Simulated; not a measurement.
# Ba2Ti2O6, r2SCAN +U: a self-consistent calculation at fixed positions

Program: an electronic-structure code (development build), plane waves with its own PAW datasets. The cell matches entry 5910149 of the Crystallography Open Database, at 0.962 times its volume per atom.

## Input

Lengths are in Å, energies in eV and positions fractional. Keys for the starting density, mixing and convergence are left out.

```yaml
crystal:
  lattice:
    - [3.91884802, 3.91884802, 0.0]
    - [3.91884802, -3.91884802, 0.0]
    - [0.0, 0.0, 3.91884802]
  atoms:
    - { symbol: Ba, position: [0.0, 0.0, 0.0] }
    - { symbol: Ba, position: [0.5, 0.5, 0.0] }
    - { symbol: Ti, position: [0.0, 0.5, 0.5] }
    - { symbol: Ti, position: [0.5, 0.0, 0.5] }
    - { symbol: O, position: [0.0, 0.5, 0.0] }
    - { symbol: O, position: [0.5, 0.0, 0.0] }
    - { symbol: O, position: [0.25, 0.75, 0.5] }
    - { symbol: O, position: [0.75, 0.25, 0.5] }
    - { symbol: O, position: [0.25, 0.25, 0.5] }
    - { symbol: O, position: [0.75, 0.75, 0.5] }
kpoints:
  mp_grid: { grid: [3, 3, 5], shift: [0.5, 0.5, 0.0] }
magnetization:
  spin_polarized: false
scf:
  occupations: { method: fermi_dirac }
hamiltonian:
  pseudopotentials: { kind: paw }
  xc: r2scan
  hubbard:
    projectors: all-electron-ortho-atomic
    sites: [{ species: Ti, l: d, u: 3.22, j: 0.53 }]
basis:
  ecutwfc: 500
```

## Result

- Free energy: -20362.7326 eV per cell, -2036.2733 eV per atom (its zero depends on the PAW datasets)
- Energy extrapolated to zero smearing: -20362.7326 eV per cell
- Valence electrons: 80
- k-points at the start of the run: 9
- Spin: not polarised

Electrons near each atom are the smooth valence density's integral over a sphere (radii in Å: Ba 1.40, Ti 1.40, O 0.95). The spheres may overlap, only waves up to 11 Å⁻¹ are summed, and the values aren't ionic charges.

| Atom | Electrons |
|---|---|
| Ba 1 | 7.49 |
| Ba 2 | 7.49 |
| Ti 3 | 11.91 |
| Ti 4 | 11.91 |
| O 5 | 5.80 |
| O 6 | 5.80 |
| O 7 | 5.80 |
| O 8 | 5.80 |
| O 9 | 5.80 |
| O 10 | 5.80 |

Eigenvalues of the Hubbard occupation matrices (for one spin):

- Ti 3 3d: 0.17 0.17 0.17 0.29 0.29
- Ti 4 3d: 0.17 0.17 0.17 0.29 0.29

Long-wave Fourier components of the smooth valence density, as its integral over the cell times exp(-iG·r), in electrons:

| h k l | d, Å | Re | Im |
|---|---|---|---|
| 1 1 0 | 3.919 | -16.9 | 0.00 |
| 0 0 1 | 3.919 | -16.9 | 0.00 |
| 1 -1 0 | 3.919 | -16.9 | 0.00 |
| 0 2 0 | 2.771 | 10.5 | 0.00 |
| 1 1 1 | 2.771 | 10.5 | 0.00 |
| 1 1 -1 | 2.771 | 10.5 | 0.00 |
| 1 -1 1 | 2.771 | 10.5 | 0.00 |
| 1 -1 -1 | 2.771 | 10.5 | 0.00 |
| 2 0 0 | 2.771 | 10.5 | 0.00 |
| 0 2 1 | 2.263 | 13.9 | 0.00 |
| 0 2 -1 | 2.263 | 13.9 | 0.00 |
| 2 0 1 | 2.263 | 13.9 | 0.00 |
| 2 0 -1 | 2.263 | 13.9 | 0.00 |
| 2 2 0 | 1.959 | 28.8 | 0.00 |

This state isn't known to be the ground state.
